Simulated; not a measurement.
# Na2O2Ir, PBE: a self-consistent calculation at fixed positions

Program: an electronic-structure code (development build), plane waves with its own PAW datasets. The cell is a known structure type with other elements put in, then strained and with its atoms displaced. It was generated, and needn't be a real material.

## Input

Lengths are in Å, energies in eV and positions fractional. Keys for the starting density, mixing and convergence are left out.

```yaml
crystal:
  lattice:
    - [-0.007787, 3.090991, 0.029063]
    - [4.512714, -0.011447, 0.017489]
    - [2.234177, 1.495102, -4.704499]
  atoms:
    - { symbol: Na, position: [0.326677, 0.322772, 0.34918] }
    - { symbol: Na, position: [0.685372, 0.682633, 0.673718] }
    - { symbol: O, position: [0.452373, 0.83043, 0.285854] }
    - { symbol: O, position: [0.655535, 0.127085, 0.729869] }
    - { symbol: Ir, position: [0.961114, 0.998654, 0.026023] }
kpoints:
  mp_grid: { grid: [6, 5, 4], shift: [0.0, 0.0, 0.5] }
magnetization:
  spin_polarized: false
scf:
  occupations: { method: gaussian, width: 0.0857 }
  lower_state_search: "off"
hamiltonian:
  pseudopotentials: { kind: paw }
  xc: pbe
basis:
  ecutwfc: 420
```

## Result

- Free energy: -16041.2630 eV per cell, -3208.2526 eV per atom (its zero depends on the PAW datasets)
- Energy extrapolated to zero smearing: -16041.2481 eV per cell
- Valence electrons: 47
- k-points at the start of the run: 60
- Spin: not polarised

Electrons near each atom are the smooth valence density's integral over a sphere (radii in Å: Na 1.40, O 0.95, Ir 1.40). The spheres may overlap, only waves up to 11 Å⁻¹ are summed, and the values aren't ionic charges.

| Atom | Electrons |
|---|---|
| Na 1 | 8.51 |
| Na 2 | 8.54 |
| O 3 | 5.87 |
| O 4 | 5.69 |
| Ir 5 | 16.62 |

Long-wave Fourier components of the smooth valence density, as its integral over the cell times exp(-iG·r), in electrons:

| h k l | d, Å | Re | Im |
|---|---|---|---|
| 0 0 1 | 4.727 | 3.34 | -1.48 |
| 0 1 0 | 4.085 | 12.2 | 0.97 |
| 0 1 1 | 4.060 | 11.2 | -0.58 |
| 1 0 0 | 2.954 | -2.80 | 4.96 |
| 1 0 1 | 2.921 | -1.02 | 2.98 |
| 0 1 -1 | 2.593 | 13.6 | 0.81 |
| 0 1 2 | 2.574 | 13.5 | -4.86 |
| 1 -1 0 | 2.556 | 13.7 | 5.20 |
| 1 1 1 | 2.544 | 12.9 | 1.14 |
| 0 0 2 | 2.364 | -4.94 | -1.03 |
| 1 -1 -1 | 2.259 | -0.28 | 2.74 |
| 1 1 0 | 2.259 | -0.43 | 2.14 |
| 0 2 1 | 2.256 | 24.6 | -0.67 |
| 1 -1 1 | 2.238 | 3.60 | -0.54 |

This state isn't known to be the ground state.
